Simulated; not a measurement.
# Ba2O6MnW, a composed functional: a self-consistent calculation at fixed positions

Program: an electronic-structure code (development build), plane waves with its own PAW datasets. The cell is strained, with displaced atoms. It was generated, and needn't be a real material.

## Input

Lengths are in Å, energies in eV and positions fractional. Keys for the starting density, mixing and convergence are left out.

```yaml
crystal:
  lattice:
    - [0.073211, 4.082839, 4.124383]
    - [4.142644, 0.042275, 4.155319]
    - [4.211468, 4.182599, -0.026549]
  atoms:
    - { symbol: Ba, position: [0.270975, 0.243157, 0.245884] }
    - { symbol: Ba, position: [0.747773, 0.748824, 0.754271] }
    - { symbol: O, position: [0.738491, 0.242264, 0.239203] }
    - { symbol: O, position: [0.244904, 0.763497, 0.26003] }
    - { symbol: O, position: [0.260836, 0.757201, 0.724474] }
    - { symbol: O, position: [0.763876, 0.244018, 0.745288] }
    - { symbol: O, position: [0.26787, 0.277927, 0.718371] }
    - { symbol: O, position: [0.761736, 0.757352, 0.23459] }
    - { symbol: Mn, position: [0.003868, 0.98193, 0.024261] }
    - { symbol: W, position: [0.514804, 0.497562, 0.487619] }
kpoints:
  mp_grid: { grid: [4, 4, 4], shift: [0.5, 0.5, 0.0] }
magnetization:
  spin_polarized: false
scf:
  occupations: { method: gaussian, width: 0.2868 }
  lower_state_search: "off"
hamiltonian:
  pseudopotentials: { kind: paw }
  xc: { exchange: { b88: 0.4, rpw86: 0.6 }, correlation: pbe }
basis:
  ecutwfc: 420
```

## Result

- Free energy: -29780.9449 eV per cell, -2978.0945 eV per atom (its zero depends on the PAW datasets)
- Energy extrapolated to zero smearing: -29780.8300 eV per cell
- Valence electrons: 85
- k-points at the start of the run: 32
- Spin: not polarised

Electrons near each atom are the smooth valence density's integral over a sphere (radii in Å: Ba 1.40, O 0.95, Mn 1.40, W 1.40). The spheres may overlap, only waves up to 11 Å⁻¹ are summed, and the values aren't ionic charges.

| Atom | Electrons |
|---|---|
| Ba 1 | 7.39 |
| Ba 2 | 7.37 |
| O 3 | 5.67 |
| O 4 | 5.68 |
| O 5 | 5.64 |
| O 6 | 5.63 |
| O 7 | 5.68 |
| O 8 | 5.67 |
| Mn 9 | 14.78 |
| W 10 | 12.62 |

Long-wave Fourier components of the smooth valence density, as the integral over the cell of the density times exp(-iG·r), in electrons:

| h k l | d, Å | Re | Im |
|---|---|---|---|
| 0 0 1 | 4.850 | 0.94 | -2.82 |
| 1 1 1 | 4.808 | 2.54 | -0.62 |
| 0 1 0 | 4.743 | 2.96 | 1.33 |
| 1 0 0 | 4.695 | 1.18 | 0.68 |
| 1 1 0 | 4.153 | 21.2 | 2.34 |
| 0 1 1 | 4.139 | 20.9 | -1.11 |
| 1 0 1 | 4.109 | 20.8 | 0.64 |
| 1 1 2 | 2.968 | 15.0 | -2.40 |
| 0 1 -1 | 2.942 | 14.7 | 3.79 |
| 1 2 1 | 2.933 | 15.0 | 0.19 |
| 1 0 -1 | 2.929 | 14.9 | 2.80 |
| 2 1 1 | 2.901 | 14.4 | 1.10 |
| 1 -1 0 | 2.867 | 14.2 | -2.45 |
| 0 1 2 | 2.521 | 1.90 | -2.66 |

This state isn't known to be the ground state. Spin polarisation was switched off, and a magnetic state may lie much lower.
